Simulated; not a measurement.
# Yb4Sn2, PBE: a self-consistent calculation at fixed positions

Program: an electronic-structure code (development build), plane waves with its own PAW datasets. The cell is strained, with displaced atoms. It was generated, and needn't be a real material.

## Input

Lengths are in Å, energies in eV and positions fractional. Keys for the starting density, mixing and convergence are left out.

```yaml
crystal:
  lattice:
    - [2.752648, 4.597423, -0.092111]
    - [-2.80743, 4.629052, 0.053219]
    - [-0.191113, -0.029528, 7.087883]
  atoms:
    - { symbol: Yb, position: [0.987658, 0.010769, 0.010163] }
    - { symbol: Yb, position: [0.005043, 0.979331, 0.485224] }
    - { symbol: Yb, position: [0.348554, 0.336687, 0.785058] }
    - { symbol: Yb, position: [0.672794, 0.686659, 0.26369] }
    - { symbol: Sn, position: [0.370536, 0.27816, 0.25549] }
    - { symbol: Sn, position: [0.65569, 0.674551, 0.744719] }
kpoints:
  mp_grid: { grid: [4, 4, 3], shift: [0.0, 0.0, 0.5] }
magnetization:
  spin_polarized: false
scf:
  occupations: { method: fermi_dirac }
hamiltonian:
  pseudopotentials: { kind: paw }
  xc: pbe
basis:
  ecutwfc: 420
```

## Result

- Free energy: -67231.6672 eV per cell, -11205.2779 eV per atom (its zero depends on the PAW datasets)
- Energy extrapolated to zero smearing: -67231.5191 eV per cell
- Valence electrons: 124
- k-points at the start of the run: 26
- Spin: not polarised

Electrons near each atom are the smooth valence density's integral over a sphere (radii in Å: Yb 1.40, Sn 1.40). The spheres may overlap, only waves up to 11 Å⁻¹ are summed, and the values aren't ionic charges.

| Atom | Electrons |
|---|---|
| Yb 1 | 22.01 |
| Yb 2 | 22.00 |
| Yb 3 | 22.03 |
| Yb 4 | 22.07 |
| Sn 5 | 12.33 |
| Sn 6 | 12.29 |

Long-wave Fourier components of the smooth valence density, as its integral over the cell times exp(-iG·r), in electrons:

| h k l | d, Å | Re | Im |
|---|---|---|---|
| 0 0 1 | 7.080 | 2.13 | -3.91 |
| 0 1 0 | 4.784 | 14.8 | 1.56 |
| 1 0 0 | 4.733 | 5.25 | 3.50 |
| 1 1 0 | 4.613 | 7.42 | 4.29 |
| 0 1 1 | 4.042 | 13.2 | -16.9 |
| 1 0 -1 | 4.029 | -17.2 | 0.82 |
| 0 1 -1 | 3.890 | -15.4 | -0.63 |
| 1 1 -1 | 3.881 | 14.1 | 0.54 |
| 1 1 1 | 3.849 | -14.3 | 6.15 |
| 1 0 1 | 3.847 | 14.6 | -6.26 |
| 0 0 2 | 3.540 | -17.2 | 11.8 |
| 1 0 -2 | 2.905 | 53.2 | 2.19 |
| 0 1 2 | 2.903 | 54.1 | -4.05 |
| 1 1 -2 | 2.821 | 60.2 | 4.69 |

This state isn't known to be the ground state.
